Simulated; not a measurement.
# Tl, a composed functional: a self-consistent calculation at fixed positions

Program: an electronic-structure code (development build), plane waves with its own PAW datasets. The cell is a known structure type with other elements put in, then strained and with its atoms displaced. It was generated, and needn't be a real material.

## Input

Lengths are in Å, energies in eV and positions fractional. Keys for the starting density, mixing and convergence are left out.

```yaml
crystal:
  lattice:
    - [0.00969, 2.338075, 2.322791]
    - [2.389196, -0.023137, 2.355618]
    - [2.373042, 2.354749, -0.006984]
  atoms:
    - { symbol: Tl, position: [0.875821, 0.956302, 0.08239] }
kpoints:
  mp_grid: { grid: [4, 4, 4], shift: [0, 0, 0] }
magnetization:
  spin_polarized: false
scf:
  occupations: { method: fermi_dirac, width: 0.0402 }
hamiltonian:
  pseudopotentials: { kind: paw }
  xc: { exchange: pbe, correlation: pbe, exx: { coeff: 0.421 } }
basis:
  ecutwfc: 420
```

## Result

The hybrid ran on the mesh above. Its free energy and density were then corrected to a 7×6×7 mesh, by adding the change that a PBE run showed between the two meshes.

- Free energy: -11444.9527 eV per cell, -11444.9527 eV per atom (its zero depends on the PAW datasets)
- Valence electrons: 13
- k-points at the start of the run: 36
- Spin: not polarised

Electrons near each atom are the smooth valence density's integral over a sphere (radii in Å: Tl 1.40). The spheres may overlap, only waves up to 11 Å⁻¹ are summed, and the values aren't ionic charges.

| Atom | Electrons |
|---|---|
| Tl 1 | 11.29 |

Long-wave Fourier components of the smooth valence density, as its integral over the cell times exp(-iG·r), in electrons:

| h k l | d, Å | Re | Im |
|---|---|---|---|
| 0 1 0 | 2.752 | 6.02 | 1.70 |
| 0 0 1 | 2.727 | 5.38 | -3.06 |
| 1 1 1 | 2.716 | 5.28 | 3.15 |
| 1 0 0 | 2.701 | 4.35 | 4.30 |
| 0 1 1 | 2.376 | 4.97 | -1.23 |
| 1 0 1 | 2.358 | 4.89 | 1.32 |
| 1 1 0 | 2.342 | 2.47 | 4.36 |
| 1 2 1 | 1.677 | 1.81 | 1.90 |
| 0 1 -1 | 1.676 | 1.84 | 1.86 |
| 1 -1 0 | 1.676 | 2.29 | 1.27 |
| 1 1 2 | 1.671 | 2.60 | 0.05 |
| 1 0 -1 | 1.659 | 0.69 | 2.46 |
| 2 1 1 | 1.648 | 0.63 | 2.43 |
| 0 2 1 | 1.438 | 1.69 | 0.05 |

This state isn't known to be the ground state.
